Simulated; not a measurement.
# Eu8Ru2, PBE: a self-consistent calculation at fixed positions

Program: an electronic-structure code (development build), plane waves with its own PAW datasets. The cell is a known structure type with other elements put in, at an estimated volume. It was generated, and needn't be a real material.

## Input

Lengths are in Å, energies in eV and positions fractional. Keys for the starting density, mixing and convergence are left out.

```yaml
crystal:
  lattice:
    - [-4.63271809, 4.63271809, 4.25816564]
    - [4.63271809, -4.63271809, 4.25816564]
    - [4.63271809, 4.63271809, -4.25816564]
  atoms:
    - { symbol: Eu, position: [0.2351, 0.9308, 0.3043] }
    - { symbol: Eu, position: [0.6808, 0.8765, 0.1957] }
    - { symbol: Eu, position: [0.6265, 0.9308, 0.6957] }
    - { symbol: Eu, position: [0.6808, 0.4851, 0.8043] }
    - { symbol: Eu, position: [0.5149, 0.3192, 0.1957] }
    - { symbol: Eu, position: [0.0692, 0.7649, 0.6957] }
    - { symbol: Eu, position: [0.1235, 0.3192, 0.8043] }
    - { symbol: Eu, position: [0.0692, 0.3735, 0.3043] }
    - { symbol: Ru, position: [0.0, 0.0, 0.0] }
    - { symbol: Ru, position: [0.75, 0.25, 0.5] }
kpoints:
  mp_grid: { grid: [3, 3, 3], shift: [0.0, 0.0, 0.0] }
magnetization:
  spin_polarized: true
scf:
  occupations: { method: gaussian, width: 0.2234 }
hamiltonian:
  pseudopotentials: { kind: paw }
  xc: pbe
basis:
  ecutwfc: 420
```

## Result

- Free energy: -81889.6410 eV per cell, -8188.9641 eV per atom (its zero depends on the PAW datasets)
- Energy extrapolated to zero smearing: -81889.3951 eV per cell
- Valence electrons: 168
- k-points at the start of the run: 6
- Spin: collinear
- Total spin moment of the cell: about 56.5 μB

Electrons near each atom are the smooth valence density's integral over a sphere (radii in Å: Eu 1.40, Ru 1.40). The spheres may overlap, only waves up to 11 Å⁻¹ are summed, and the values aren't ionic charges. The spin moments are the program's own, from other spheres that don't overlap.

| Atom | Electrons | Spin moment, μB |
|---|---|---|
| Eu 1 | 14.80 | 6.73 |
| Eu 2 | 14.80 | 6.73 |
| Eu 3 | 14.80 | 6.73 |
| Eu 4 | 14.80 | 6.73 |
| Eu 5 | 14.80 | 6.73 |
| Eu 6 | 14.80 | 6.73 |
| Eu 7 | 14.80 | 6.73 |
| Eu 8 | 14.80 | 6.73 |
| Ru 9 | 15.10 | -0.49 |
| Ru 10 | 15.10 | -0.49 |

Long-wave Fourier components of the smooth valence density, as its integral over the cell times exp(-iG·r), in electrons:

| h k l | d, Å | Re | Im |
|---|---|---|---|
| 0 1 0 | 6.270 | 15.6 | -15.6 |
| 0 1 -1 | 6.270 | 15.6 | 15.6 |
| 1 0 0 | 6.270 | 15.6 | 15.6 |
| 1 0 -1 | 6.270 | 15.6 | -15.6 |
| 1 -1 1 | 4.633 | 37.6 | 0.00 |
| 1 -1 -1 | 4.633 | 37.6 | 0.00 |
| 0 1 1 | 3.726 | -7.24 | -7.24 |
| 0 1 -2 | 3.726 | -7.24 | 7.24 |
| 1 0 1 | 3.726 | -7.24 | 7.24 |
| 1 0 -2 | 3.726 | -7.24 | -7.24 |
| 1 -2 0 | 3.726 | -7.24 | 7.24 |
| 1 -2 1 | 3.726 | -7.24 | -7.24 |
| 2 -1 0 | 3.726 | -7.24 | 7.24 |
| 2 -1 -1 | 3.726 | -7.24 | -7.24 |

This state isn't known to be the ground state.
